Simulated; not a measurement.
# Ag4Ca2, B3LYP: a self-consistent calculation at fixed positions

Program: an electronic-structure code (development build), plane waves with its own PAW datasets. The system is an isolated atom, molecule or cluster in a periodic box.

## Input

Lengths are in Å, energies in eV and positions fractional. Keys for the starting density, mixing and convergence are left out.

```yaml
crystal:
  lattice:
    - [13.658364, 0.0, 0.0]
    - [0.0, 13.658364, 0.0]
    - [0.0, 0.0, 13.658364]
  atoms:
    - { symbol: Ag, position: [0.5, 0.5, 0.5] }
    - { symbol: Ag, position: [0.613611469, 0.343571338, 0.567526897] }
    - { symbol: Ag, position: [0.332571012, 0.5, 0.617627861] }
    - { symbol: Ca, position: [0.355825994, 0.5, 0.371831987] }
    - { symbol: Ca, position: [0.667106997, 0.5, 0.417511615] }
    - { symbol: Ag, position: [0.613611469, 0.656428662, 0.567526897] }
kpoints:
  mp_grid: { grid: [1, 1, 1], shift: [0, 0, 0] }
magnetization:
  spin_polarized: false
scf:
  occupations: { method: fermi_dirac, width: 0.037 }
hamiltonian:
  pseudopotentials: { kind: paw }
  xc: b3lyp
basis:
  ecutwfc: 420
```

## Result

- Free energy: -34056.4347 eV per cell, -5676.0725 eV per atom (its zero depends on the PAW datasets)
- Valence electrons: 96
- k-points at the start of the run: 1
- Spin: not polarised

Electrons near each atom are the smooth valence density's integral over a sphere (radii in Å: Ag 1.40, Ca 1.40). The spheres may overlap, only waves up to 11 Å⁻¹ are summed, and the values aren't ionic charges.

| Atom | Electrons |
|---|---|
| Ag 1 | 18.12 |
| Ag 2 | 17.95 |
| Ag 3 | 17.92 |
| Ca 4 | 8.32 |
| Ca 5 | 8.39 |
| Ag 6 | 17.95 |

Long-wave Fourier components of the smooth valence density, as its integral over the cell times exp(-iG·r), in electrons:

| h k l | d, Å | Re | Im |
|---|---|---|---|
| 0 0 1 | 13.658 | -81.3 | 16.7 |
| 0 1 0 | 13.658 | -76.8 | 0.00 |
| 1 0 0 | 13.658 | -66.9 | 8.97 |
| 0 1 1 | 9.658 | 64.3 | -9.83 |
| 0 1 -1 | 9.658 | 64.3 | 9.83 |
| 1 0 1 | 9.658 | 57.6 | -23.1 |
| 1 0 -1 | 9.658 | 58.5 | -0.84 |
| 1 1 0 | 9.658 | 52.9 | 1.91 |
| 1 -1 0 | 9.658 | 52.9 | 1.91 |
| 1 1 1 | 7.886 | -49.5 | 8.21 |
| 1 1 -1 | 7.886 | -41.9 | -3.91 |
| 1 -1 1 | 7.886 | -49.5 | 8.21 |
| 1 -1 -1 | 7.886 | -41.9 | -3.91 |
| 0 0 2 | 6.829 | 46.5 | -28.1 |

This state isn't known to be the ground state.
